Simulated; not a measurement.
# Ge8Os4, r2SCAN: a self-consistent calculation at fixed positions

Program: an electronic-structure code (development build), plane waves with its own PAW datasets. The cell is a known structure type with other elements put in, at an estimated volume. It was generated, and needn't be a real material.

## Input

Lengths are in Å, energies in eV and positions fractional. Keys for the starting density, mixing and convergence are left out.

```yaml
crystal:
  lattice:
    - [5.389416, 0.0, 0.0]
    - [0.0, 5.389416, 0.0]
    - [0.0, 0.0, 5.389416]
  atoms:
    - { symbol: Ge, position: [0.3729, 0.3729, 0.3729] }
    - { symbol: Ge, position: [0.1271, 0.6271, 0.8729] }
    - { symbol: Ge, position: [0.8729, 0.1271, 0.6271] }
    - { symbol: Ge, position: [0.6271, 0.8729, 0.1271] }
    - { symbol: Ge, position: [0.6271, 0.6271, 0.6271] }
    - { symbol: Ge, position: [0.8729, 0.3729, 0.1271] }
    - { symbol: Ge, position: [0.1271, 0.8729, 0.3729] }
    - { symbol: Ge, position: [0.3729, 0.1271, 0.8729] }
    - { symbol: Os, position: [0.0, 0.0, 0.0] }
    - { symbol: Os, position: [0.5, 0.0, 0.5] }
    - { symbol: Os, position: [0.5, 0.5, 0.0] }
    - { symbol: Os, position: [0.0, 0.5, 0.5] }
kpoints:
  mp_grid: { grid: [4, 4, 4], shift: [0.0, 0.0, 0.0] }
magnetization:
  spin_polarized: false
scf:
  occupations: { method: fermi_dirac, width: 0.063 }
  lower_state_search: "off"
hamiltonian:
  pseudopotentials: { kind: paw }
  xc: r2scan
basis:
  ecutwfc: 500
```

## Result

- Free energy: -79992.3237 eV per cell, -6666.0270 eV per atom (its zero depends on the PAW datasets)
- Energy extrapolated to zero smearing: -79992.2809 eV per cell
- Valence electrons: 176
- k-points at the start of the run: 11
- Spin: not polarised

Electrons near each atom are the smooth valence density's integral over a sphere (radii in Å: Ge 1.40, Os 1.40). The spheres may overlap, only waves up to 11 Å⁻¹ are summed, and the values aren't ionic charges.

| Atom | Electrons |
|---|---|
| Ge 1 | 14.16 |
| Ge 2 | 14.16 |
| Ge 3 | 14.16 |
| Ge 4 | 14.16 |
| Ge 5 | 14.16 |
| Ge 6 | 14.16 |
| Ge 7 | 14.16 |
| Ge 8 | 14.16 |
| Os 9 | 16.11 |
| Os 10 | 16.11 |
| Os 11 | 16.11 |
| Os 12 | 16.11 |

Long-wave Fourier components of the smooth valence density, as its integral over the cell times exp(-iG·r), in electrons:

| h k l | d, Å | Re | Im |
|---|---|---|---|
| 1 1 1 | 3.112 | 11.6 | 0.00 |
| 1 1 -1 | 3.112 | 11.6 | 0.00 |
| 1 -1 1 | 3.112 | 11.6 | 0.00 |
| 1 -1 -1 | 3.112 | 11.6 | 0.00 |
| 0 0 2 | 2.695 | 31.0 | 0.00 |
| 0 2 0 | 2.695 | 31.0 | 0.00 |
| 2 0 0 | 2.695 | 31.0 | 0.00 |
| 0 2 1 | 2.410 | 48.3 | 0.00 |
| 0 2 -1 | 2.410 | -48.3 | 0.00 |
| 1 0 2 | 2.410 | 48.3 | 0.00 |
| 1 0 -2 | 2.410 | -48.3 | 0.00 |
| 2 1 0 | 2.410 | 48.3 | 0.00 |
| 2 -1 0 | 2.410 | -48.3 | 0.00 |
| 1 1 2 | 2.200 | -31.5 | 0.00 |

This state isn't known to be the ground state.
